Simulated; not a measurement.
# F6I2Sn4Al, PBE: a self-consistent calculation at fixed positions

Program: an electronic-structure code (development build), plane waves with its own PAW datasets. The cell is a crystal's, with a point defect. It was generated, and needn't be a real material.

## Input

Lengths are in Å, energies in eV and positions fractional. Keys for the starting density, mixing and convergence are left out.

```yaml
crystal:
  lattice:
    - [-0.019737, 4.454634, 0.002462]
    - [6.872825, -2.2578, -0.071086]
    - [0.096645, -0.00526, -9.514875]
  atoms:
    - { symbol: F, position: [0.190884, 0.381798, 0.460092] }
    - { symbol: F, position: [0.790373, 0.558746, 0.938882] }
    - { symbol: F, position: [0.210583, 0.426145, 0.020394] }
    - { symbol: F, position: [0.881156, 0.597071, 0.539802] }
    - { symbol: I, position: [0.96578, 0.988003, 0.748198] }
    - { symbol: I, position: [0.972091, 0.952455, 0.238809] }
    - { symbol: F, position: [0.278648, 0.604716, 0.755043] }
    - { symbol: F, position: [0.695985, 0.425855, 0.247419] }
    - { symbol: Sn, position: [0.367715, 0.709479, 0.546817] }
    - { symbol: Sn, position: [0.674866, 0.279544, 0.085951] }
    - { symbol: Sn, position: [0.359366, 0.742498, 0.934097] }
    - { symbol: Sn, position: [0.664294, 0.255505, 0.443306] }
    - { symbol: Al, position: [0.688017, 0.411075, 0.757297] }
kpoints:
  mp_grid: { grid: [4, 3, 2], shift: [0.5, 0.5, 0.5] }
magnetization:
  spin_polarized: false
scf:
  occupations: { method: fermi_dirac }
  lower_state_search: "off"
hamiltonian:
  pseudopotentials: { kind: paw }
  xc: pbe
total_charge: -1
basis:
  ecutwfc: 420
```

## Result

- Free energy: -44503.3261 eV per cell, -3423.3328 eV per atom (its zero depends on the PAW datasets)
- Energy extrapolated to zero smearing: -44503.2470 eV per cell
- Valence electrons: 136
- k-points at the start of the run: 12
- Spin: not polarised

Electrons near each atom are the smooth valence density's integral over a sphere (radii in Å: F 0.96, I 1.40, Sn 1.40, Al 1.40). The spheres may overlap, only waves up to 11 Å⁻¹ are summed, and the values aren't ionic charges.

| Atom | Electrons |
|---|---|
| F 1 | 6.69 |
| F 2 | 6.72 |
| F 3 | 6.69 |
| F 4 | 6.73 |
| I 5 | 15.12 |
| I 6 | 15.10 |
| F 7 | 6.80 |
| F 8 | 6.80 |
| Sn 9 | 12.22 |
| Sn 10 | 12.37 |
| Sn 11 | 12.22 |
| Sn 12 | 12.07 |
| Al 13 | 1.86 |

Long-wave Fourier components of the smooth valence density, as its integral over the cell times exp(-iG·r), in electrons:

| h k l | d, Å | Re | Im |
|---|---|---|---|
| 0 0 1 | 9.513 | -0.36 | 1.95 |
| 0 1 0 | 6.862 | -12.1 | 3.99 |
| 0 1 1 | 5.620 | -23.9 | -0.51 |
| 0 1 -1 | 5.512 | 23.3 | 2.85 |
| 0 0 2 | 4.757 | 10.5 | 0.38 |
| 1 -1 0 | 4.248 | -5.19 | 1.60 |
| 1 0 0 | 4.226 | 7.92 | 6.71 |
| 0 1 2 | 3.947 | -36.3 | -5.94 |
| 1 -1 -1 | 3.889 | 18.6 | -0.91 |
| 0 1 -2 | 3.873 | -31.4 | -1.91 |
| 1 0 1 | 3.870 | 15.8 | 1.68 |
| 1 -1 1 | 3.868 | -16.2 | -2.09 |
| 1 0 -1 | 3.854 | -18.4 | -0.28 |
| 0 2 0 | 3.431 | 1.68 | 7.63 |

This state isn't known to be the ground state.
